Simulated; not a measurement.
# In3Yb, PBE: a self-consistent calculation at fixed positions

Program: an electronic-structure code (development build), plane waves with its own PAW datasets. The cell is strained, with displaced atoms. It was generated, and needn't be a real material.

## Input

Lengths are in Å, energies in eV and positions fractional. Keys for the starting density, mixing and convergence are left out.

```yaml
crystal:
  lattice:
    - [4.548257, 0.037199, -0.151161]
    - [0.037199, 4.660099, -0.014952]
    - [-0.151161, -0.014952, 4.764026]
  atoms:
    - { symbol: In, position: [0.973325, 0.473027, 0.547842] }
    - { symbol: In, position: [0.446928, 0.883644, 0.459111] }
    - { symbol: In, position: [0.424635, 0.479501, 0.010005] }
    - { symbol: Yb, position: [0.019877, 0.013981, 0.039899] }
kpoints:
  mp_grid: { grid: [4, 4, 4], shift: [0.5, 0.5, 0.5] }
magnetization:
  spin_polarized: false
scf:
  occupations: { method: fermi_dirac }
  lower_state_search: "off"
hamiltonian:
  pseudopotentials: { kind: paw }
  xc: pbe
basis:
  ecutwfc: 420
```

## Result

- Free energy: -30588.9387 eV per cell, -7647.2347 eV per atom (its zero depends on the PAW datasets)
- Energy extrapolated to zero smearing: -30588.8873 eV per cell
- Valence electrons: 63
- k-points at the start of the run: 32
- Spin: not polarised

Electrons near each atom are the smooth valence density's integral over a sphere (radii in Å: In 1.40, Yb 1.40). The spheres may overlap, only waves up to 11 Å⁻¹ are summed, and the values aren't ionic charges.

| Atom | Electrons |
|---|---|
| In 1 | 11.49 |
| In 2 | 11.54 |
| In 3 | 11.55 |
| Yb 4 | 22.13 |

Long-wave Fourier components of the smooth valence density, as the integral over the cell of the density times exp(-iG·r), in electrons:

| h k l | d, Å | Re | Im |
|---|---|---|---|
| 0 0 1 | 4.756 | 10.1 | -5.23 |
| 0 1 0 | 4.660 | 7.50 | 1.94 |
| 1 0 0 | 4.541 | 11.2 | -8.67 |
| 1 0 -1 | 3.396 | 11.1 | -5.25 |
| 0 1 -1 | 3.338 | 9.05 | 1.25 |
| 0 1 1 | 3.319 | 11.8 | -14.3 |
| 1 1 0 | 3.278 | 11.9 | -8.88 |
| 1 -1 0 | 3.227 | 9.17 | 5.16 |
| 1 0 1 | 3.183 | 7.14 | -3.96 |
| 1 1 -1 | 2.765 | 31.5 | 14.1 |
| 1 -1 -1 | 2.724 | 33.4 | 3.83 |
| 1 1 1 | 2.637 | 27.4 | 3.34 |
| 1 -1 1 | 2.619 | 33.5 | -5.28 |
| 0 0 2 | 2.378 | 28.2 | -7.92 |

This state isn't known to be the ground state.
